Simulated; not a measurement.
# SnTiBa, PBE: a self-consistent calculation at fixed positions

Program: an electronic-structure code (development build), plane waves with its own PAW datasets. The cell is a known structure type with other elements put in, then strained and with its atoms displaced. It was generated, and needn't be a real material.

## Input

Lengths are in Å, energies in eV and positions fractional. Keys for the starting density, mixing and convergence are left out.

```yaml
crystal:
  lattice:
    - [0.136001, 3.497644, 3.440374]
    - [3.610899, 0.111238, 3.465137]
    - [3.73317, 3.644678, -0.011033]
  atoms:
    - { symbol: Sn, position: [0.478858, 0.535057, 0.490614] }
    - { symbol: Ti, position: [0.975057, 0.997722, 0.011941] }
    - { symbol: Ba, position: [0.241592, 0.262276, 0.263509] }
kpoints:
  mp_grid: { grid: [5, 5, 4], shift: [0.5, 0.0, 0.5] }
magnetization:
  spin_polarized: false
scf:
  occupations: { method: fermi_dirac }
  lower_state_search: "off"
hamiltonian:
  pseudopotentials: { kind: paw }
  xc: pbe
basis:
  ecutwfc: 420
```

## Result

- Free energy: -14469.9525 eV per cell, -4823.3175 eV per atom (its zero depends on the PAW datasets)
- Energy extrapolated to zero smearing: -14469.8294 eV per cell
- Valence electrons: 36
- k-points at the start of the run: 50
- Spin: not polarised

Electrons near each atom are the smooth valence density's integral over a sphere (radii in Å: Sn 1.40, Ti 1.40, Ba 1.40). The spheres may overlap, only waves up to 11 Å⁻¹ are summed, and the values aren't ionic charges.

| Atom | Electrons |
|---|---|
| Sn 1 | 12.34 |
| Ti 2 | 10.62 |
| Ba 3 | 7.68 |

Long-wave Fourier components of the smooth valence density, as its integral over the cell times exp(-iG·r), in electrons:

| h k l | d, Å | Re | Im |
|---|---|---|---|
| 0 0 1 | 4.173 | -1.86 | -6.75 |
| 1 1 1 | 4.155 | -0.81 | 6.56 |
| 0 1 0 | 3.990 | -1.48 | -2.79 |
| 1 0 0 | 3.952 | -1.06 | -5.06 |
| 0 1 1 | 3.597 | 12.9 | -1.27 |
| 1 0 1 | 3.509 | 12.7 | 2.55 |
| 1 1 0 | 3.458 | 12.6 | 0.71 |
| 1 1 2 | 2.608 | 16.0 | -0.13 |
| 1 2 1 | 2.498 | 14.9 | -1.39 |
| 1 0 -1 | 2.487 | 14.9 | 2.22 |
| 0 1 -1 | 2.476 | 14.8 | -1.29 |
| 2 1 1 | 2.450 | 14.6 | 2.10 |
| 1 -1 0 | 2.425 | 14.1 | 3.38 |
| 1 2 2 | 2.201 | -0.65 | -0.08 |

This state isn't known to be the ground state.
